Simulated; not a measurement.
# MnInNi2, a composed functional: a self-consistent calculation at fixed positions

Program: an electronic-structure code (development build), plane waves with its own PAW datasets. The cell is strained, with displaced atoms. It was generated, and needn't be a real material.

## Input

Lengths are in Å, energies in eV and positions fractional. Keys for the starting density, mixing and convergence are left out.

```yaml
crystal:
  lattice:
    - [-0.010191, 3.035172, 3.049531]
    - [3.073872, 0.012329, 3.027011]
    - [3.089327, 3.028106, -0.003126]
  atoms:
    - { symbol: Mn, position: [0.517648, 0.475038, 0.504715] }
    - { symbol: In, position: [0.992473, 0.009337, 0.99119] }
    - { symbol: Ni, position: [0.260794, 0.242146, 0.260461] }
    - { symbol: Ni, position: [0.76574, 0.741739, 0.747586] }
kpoints:
  mp_grid: { grid: [5, 5, 5], shift: [0.0, 0.0, 0.5] }
magnetization:
  spin_polarized: false
scf:
  occupations: { method: cold, width: 0.0888 }
  lower_state_search: "off"
hamiltonian:
  pseudopotentials: { kind: paw }
  xc: { exchange: r2scan, correlation: pbesol }
basis:
  ecutwfc: 500
```

## Result

- Free energy: -21225.9748 eV per cell, -5306.4937 eV per atom (its zero depends on the PAW datasets)
- Energy extrapolated to zero smearing: -21225.9733 eV per cell
- Valence electrons: 64
- k-points at the start of the run: 63
- Spin: not polarised

Electrons near each atom are the smooth valence density's integral over a sphere (radii in Å: Mn 1.40, In 1.40, Ni 1.38). The spheres may overlap, only waves up to 11 Å⁻¹ are summed, and the values aren't ionic charges.

| Atom | Electrons |
|---|---|
| Mn 1 | 14.39 |
| In 2 | 11.75 |
| Ni 3 | 17.66 |
| Ni 4 | 17.67 |

Long-wave Fourier components of the smooth valence density, as its integral over the cell times exp(-iG·r), in electrons:

| h k l | d, Å | Re | Im |
|---|---|---|---|
| 1 0 0 | 3.538 | -2.24 | 1.64 |
| 0 0 1 | 3.526 | -3.96 | 0.85 |
| 1 1 1 | 3.522 | -2.00 | 0.15 |
| 0 1 0 | 3.503 | -2.68 | -2.29 |
| 0 1 1 | 3.087 | -9.41 | 0.63 |
| 1 1 0 | 3.040 | -9.38 | 1.31 |
| 1 0 1 | 3.025 | -9.37 | 2.30 |
| 1 0 -1 | 2.175 | 35.8 | -2.00 |
| 1 1 2 | 2.163 | 35.5 | -1.44 |
| 1 -1 0 | 2.159 | 35.1 | -4.56 |
| 1 2 1 | 2.157 | 35.5 | 1.15 |
| 2 1 1 | 2.151 | 35.2 | -3.42 |
| 0 1 -1 | 2.138 | 35.0 | 2.56 |
| 1 -1 -1 | 1.860 | -3.59 | 1.97 |

This state isn't known to be the ground state.
